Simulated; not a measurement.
# K2HgO2, a composed functional: a self-consistent calculation at fixed positions

Program: an electronic-structure code (development build), plane waves with its own PAW datasets. The cell matches entry 1537420 of the Crystallography Open Database, at 1.020 times its volume per atom.

## Input

Lengths are in Å, energies in eV and positions fractional. Keys for the starting density, mixing and convergence are left out.

```yaml
crystal:
  lattice:
    - [0.0, 3.953776, 0.0]
    - [3.953776, 0.0, 0.0]
    - [1.976888, 1.976888, -6.985541]
  atoms:
    - { symbol: K, position: [0.331, 0.331, 0.338] }
    - { symbol: K, position: [0.669, 0.669, 0.662] }
    - { symbol: Hg, position: [0.0, 0.0, 0.0] }
    - { symbol: O, position: [0.141, 0.141, 0.718] }
    - { symbol: O, position: [0.859, 0.859, 0.282] }
kpoints:
  mp_grid: { grid: [3, 3, 2], shift: [0, 0, 0] }
magnetization:
  spin_polarized: false
scf:
  occupations: { method: cold, width: 0.0153 }
hamiltonian:
  pseudopotentials: { kind: paw }
  xc: { exchange: pbesol, correlation: pbesol, exx: { coeff: 0.055 } }
basis:
  ecutwfc: 420
```

## Result

The hybrid ran on the mesh above. Its free energy and density were then corrected to a 5×5×3 mesh, by adding the change that a PBEsol run showed between the two meshes.

- Free energy: -17835.0933 eV per cell, -3567.0187 eV per atom (its zero depends on the PAW datasets)
- Valence electrons: 50
- k-points at the start of the run: 8
- Spin: not polarised

Electrons near each atom are the smooth valence density's integral over a sphere (radii in Å: K 1.40, Hg 1.40, O 0.95). The spheres may overlap, only waves up to 11 Å⁻¹ are summed, and the values aren't ionic charges.

| Atom | Electrons |
|---|---|
| K 1 | 7.87 |
| K 2 | 7.87 |
| Hg 3 | 18.88 |
| O 4 | 5.57 |
| O 5 | 5.57 |

Long-wave Fourier components of the smooth valence density, as its integral over the cell times exp(-iG·r), in electrons:

| h k l | d, Å | Re | Im |
|---|---|---|---|
| 0 0 1 | 6.986 | 7.46 | 0.00 |
| 0 1 0 | 3.804 | 15.3 | 0.00 |
| 0 1 1 | 3.804 | 15.3 | 0.00 |
| 1 0 0 | 3.804 | 15.3 | 0.00 |
| 1 0 1 | 3.804 | 15.3 | 0.00 |
| 0 0 2 | 3.493 | -0.58 | 0.00 |
| 0 1 2 | 3.014 | 14.6 | 0.00 |
| 0 1 -1 | 3.014 | 14.6 | 0.00 |
| 1 0 2 | 3.014 | 14.6 | 0.00 |
| 1 0 -1 | 3.014 | 14.6 | 0.00 |
| 1 1 1 | 2.796 | 29.6 | 0.00 |
| 1 -1 0 | 2.796 | 29.6 | 0.00 |
| 1 1 0 | 2.596 | 4.62 | 0.00 |
| 1 1 2 | 2.596 | 4.62 | 0.00 |

This state isn't known to be the ground state.
